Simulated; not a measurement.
# SnB2O6Mg, PBE: a self-consistent calculation at fixed positions

Program: an electronic-structure code (development build), plane waves with its own PAW datasets. The cell matches entry 1510753 of the Crystallography Open Database, at 0.980 times its volume per atom.

## Input

Lengths are in Å, energies in eV and positions fractional. Keys for the starting density, mixing and convergence are left out.

```yaml
crystal:
  lattice:
    - [2.337394, 4.048484, 0.0]
    - [-2.337394, 4.048484, 0.0]
    - [-2.337394, 1.349491, 4.942613]
  atoms:
    - { symbol: Sn, position: [0.5, 0.0, 0.5] }
    - { symbol: B, position: [0.27, 0.46, 0.81] }
    - { symbol: B, position: [0.73, 0.54, 0.19] }
    - { symbol: O, position: [0.524, 0.243, 0.735] }
    - { symbol: O, position: [0.233, 0.789, 0.735] }
    - { symbol: O, position: [0.978, 0.498, 0.735] }
    - { symbol: O, position: [0.476, 0.757, 0.265] }
    - { symbol: O, position: [0.767, 0.211, 0.265] }
    - { symbol: O, position: [0.022, 0.502, 0.265] }
    - { symbol: Mg, position: [0.0, 0.0, 0.0] }
kpoints:
  mp_grid: { grid: [5, 5, 4], shift: [0.0, 0.0, 0.0] }
magnetization:
  spin_polarized: false
scf:
  occupations: { method: fermi_dirac }
  lower_state_search: "off"
hamiltonian:
  pseudopotentials: { kind: paw }
  xc: pbe
basis:
  ecutwfc: 420
```

## Result

- Free energy: -11669.0459 eV per cell, -1166.9046 eV per atom (its zero depends on the PAW datasets)
- Energy extrapolated to zero smearing: -11669.0459 eV per cell
- Valence electrons: 66
- k-points at the start of the run: 51
- Spin: not polarised

Electrons near each atom are the smooth valence density's integral over a sphere (radii in Å: Sn 1.40, B 1.15, O 0.95, Mg 1.40). The spheres may overlap, only waves up to 11 Å⁻¹ are summed, and the values aren't ionic charges.

| Atom | Electrons |
|---|---|
| Sn 1 | 12.46 |
| B 2 | 5.98 |
| B 3 | 5.98 |
| O 4 | 5.95 |
| O 5 | 5.95 |
| O 6 | 5.95 |
| O 7 | 5.95 |
| O 8 | 5.95 |
| O 9 | 5.95 |
| Mg 10 | 9.45 |

Long-wave Fourier components of the smooth valence density, as its integral over the cell times exp(-iG·r), in electrons:

| h k l | d, Å | Re | Im |
|---|---|---|---|
| 0 0 1 | 4.943 | -4.07 | 0.00 |
| 0 1 1 | 3.905 | -1.00 | 0.00 |
| 1 1 0 | 3.905 | -1.00 | 0.00 |
| 1 0 0 | 3.905 | -1.00 | 0.00 |
| 0 1 0 | 3.553 | 6.74 | 0.00 |
| 1 1 1 | 3.553 | 6.74 | 0.00 |
| 1 0 -1 | 3.553 | 6.74 | 0.00 |
| 0 1 2 | 2.734 | 21.9 | 0.00 |
| 1 1 -1 | 2.734 | 21.9 | 0.00 |
| 1 0 1 | 2.734 | 21.9 | 0.00 |
| 0 0 2 | 2.471 | -11.2 | 0.00 |
| 0 1 -1 | 2.392 | -0.80 | 0.00 |
| 1 0 -2 | 2.392 | -0.80 | 0.00 |
| 1 1 2 | 2.392 | -0.80 | 0.00 |

This state isn't known to be the ground state.
